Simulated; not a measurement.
# LuFe2O4, r2SCAN: a self-consistent calculation at fixed positions

Program: an electronic-structure code (development build), plane waves with its own PAW datasets. The cell matches entry 9007824 of the Crystallography Open Database, at 0.977 times its volume per atom.

## Input

Lengths are in Å, energies in eV and positions fractional. Keys for the starting density, mixing and convergence are left out.

```yaml
crystal:
  lattice:
    - [1.70671772, 0.98537823, 8.36013894]
    - [-1.70671772, 0.98537823, 8.36013894]
    - [0.0, -1.97074655, 8.36013894]
  atoms:
    - { symbol: Lu, position: [0.0, 0.0, 0.0] }
    - { symbol: Fe, position: [0.21518, 0.21518, 0.21518], spin: 4.0 }
    - { symbol: Fe, position: [0.78482, 0.78482, 0.78482], spin: 4.0 }
    - { symbol: O, position: [0.1281, 0.1281, 0.1281] }
    - { symbol: O, position: [0.8719, 0.8719, 0.8719] }
    - { symbol: O, position: [0.2926, 0.2926, 0.2926] }
    - { symbol: O, position: [0.7074, 0.7074, 0.7074] }
kpoints:
  mp_grid: { grid: [6, 6, 6], shift: [0.0, 0.0, 0.0] }
magnetization:
  spin_polarized: true
scf:
  occupations: { method: fermi_dirac, width: 0.0211 }
hamiltonian:
  pseudopotentials: { kind: paw }
  xc: r2scan
basis:
  ecutwfc: 500
```

## Result

- Free energy: -25995.7195 eV per cell, -3713.6742 eV per atom (its zero depends on the PAW datasets)
- Energy extrapolated to zero smearing: -25995.7184 eV per cell
- Valence electrons: 81
- k-points at the start of the run: 112 (the crystal's symmetry wasn't imposed)
- Spin: collinear
- Total spin moment of the cell: about 9.0 μB

Electrons near each atom are the smooth valence density's integral over a sphere (radii in Å: Lu 1.40, Fe 1.40, O 0.95). The spheres may overlap, only waves up to 11 Å⁻¹ are summed, and the values aren't ionic charges. The spin moments are the program's own, from other spheres that don't overlap.

| Atom | Electrons | Spin moment, μB |
|---|---|---|
| Lu 1 | 23.13 | 0.01 |
| Fe 2 | 15.74 | 3.61 |
| Fe 3 | 15.74 | 3.61 |
| O 4 | 5.76 | 0.35 |
| O 5 | 5.76 | 0.35 |
| O 6 | 5.82 | 0.11 |
| O 7 | 5.82 | 0.11 |

Long-wave Fourier components of the smooth valence density, as its integral over the cell times exp(-iG·r), in electrons:

| h k l | d, Å | Re | Im |
|---|---|---|---|
| 1 1 1 | 8.360 | 4.73 | 0.00 |
| 2 2 2 | 4.180 | 15.0 | 0.00 |
| 0 0 1 | 2.936 | 25.6 | 0.00 |
| 1 0 0 | 2.936 | 25.7 | 0.00 |
| 0 1 0 | 2.936 | 25.7 | 0.00 |
| 1 1 0 | 2.877 | -11.1 | 0.00 |
| 1 0 1 | 2.877 | -11.1 | 0.00 |
| 0 1 1 | 2.877 | -11.1 | 0.00 |
| 3 3 3 | 2.787 | 35.6 | 0.00 |
| 1 1 2 | 2.674 | 25.3 | 0.00 |
| 2 1 1 | 2.674 | 25.2 | 0.00 |
| 1 2 1 | 2.674 | 25.2 | 0.00 |
| 2 2 1 | 2.547 | 20.6 | 0.00 |
| 2 1 2 | 2.547 | 20.6 | 0.00 |

This state isn't known to be the ground state.
